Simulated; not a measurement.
# ZrCs2Br6, a composed functional: a self-consistent calculation at fixed positions

Program: an electronic-structure code (development build), plane waves with its own PAW datasets. The cell is a known structure type with other elements put in, then strained and with its atoms displaced. It was generated, and needn't be a real material.

## Input

Lengths are in Å, energies in eV and positions fractional. Keys for the starting density, mixing and convergence are left out.

```yaml
crystal:
  lattice:
    - [0.124341, 5.433018, 5.369372]
    - [5.434916, 0.081411, 5.412302]
    - [5.59581, 5.636842, -0.079483]
  atoms:
    - { symbol: Zr, position: [0.99547, 0.01098, 0.000802] }
    - { symbol: Cs, position: [0.257525, 0.244156, 0.2337] }
    - { symbol: Cs, position: [0.726001, 0.757379, 0.763258] }
    - { symbol: Br, position: [0.773686, 0.22725, 0.237334] }
    - { symbol: Br, position: [0.233682, 0.760681, 0.23569] }
    - { symbol: Br, position: [0.23307, 0.752671, 0.786764] }
    - { symbol: Br, position: [0.768802, 0.226306, 0.775568] }
    - { symbol: Br, position: [0.238264, 0.234182, 0.762786] }
    - { symbol: Br, position: [0.768191, 0.766564, 0.227679] }
kpoints:
  mp_grid: { grid: [3, 3, 3], shift: [0.5, 0.0, 0.0] }
magnetization:
  spin_polarized: false
scf:
  occupations: { method: fermi_dirac }
  lower_state_search: "off"
hamiltonian:
  pseudopotentials: { kind: paw }
  xc: { exchange: { rpw86: 0.83, b88: 0.17 }, correlation: pbe }
basis:
  ecutwfc: 420
```

## Result

- Free energy: -32557.2632 eV per cell, -3617.4737 eV per atom (its zero depends on the PAW datasets)
- Energy extrapolated to zero smearing: -32557.2632 eV per cell
- Valence electrons: 72
- k-points at the start of the run: 14
- Spin: not polarised

Electrons near each atom are the smooth valence density's integral over a sphere (radii in Å: Zr 1.40, Cs 1.40, Br 1.40). The spheres may overlap, only waves up to 11 Å⁻¹ are summed, and the values aren't ionic charges.

| Atom | Electrons |
|---|---|
| Zr 1 | 10.15 |
| Cs 2 | 6.66 |
| Cs 3 | 6.66 |
| Br 4 | 6.17 |
| Br 5 | 6.13 |
| Br 6 | 6.14 |
| Br 7 | 6.17 |
| Br 8 | 6.15 |
| Br 9 | 6.15 |

Long-wave Fourier components of the smooth valence density, as the integral over the cell of the density times exp(-iG·r), in electrons:

| h k l | d, Å | Re | Im |
|---|---|---|---|
| 0 0 1 | 6.473 | 15.7 | -0.21 |
| 1 1 1 | 6.349 | 13.0 | -0.48 |
| 0 1 0 | 6.225 | 13.6 | -0.46 |
| 1 0 0 | 6.161 | 12.1 | 0.09 |
| 1 0 1 | 5.488 | 8.05 | -1.03 |
| 0 1 1 | 5.448 | 8.14 | -0.25 |
| 1 1 0 | 5.429 | 7.94 | 0.10 |
| 1 1 2 | 3.971 | 8.73 | 1.76 |
| 0 1 -1 | 3.903 | 8.40 | 0.18 |
| 1 0 -1 | 3.857 | 8.35 | 0.82 |
| 1 2 1 | 3.834 | 8.15 | -0.35 |
| 2 1 1 | 3.818 | 8.19 | 0.56 |
| 1 -1 0 | 3.769 | 8.09 | 2.11 |
| 1 0 2 | 3.375 | 5.59 | 0.11 |

This state isn't known to be the ground state.
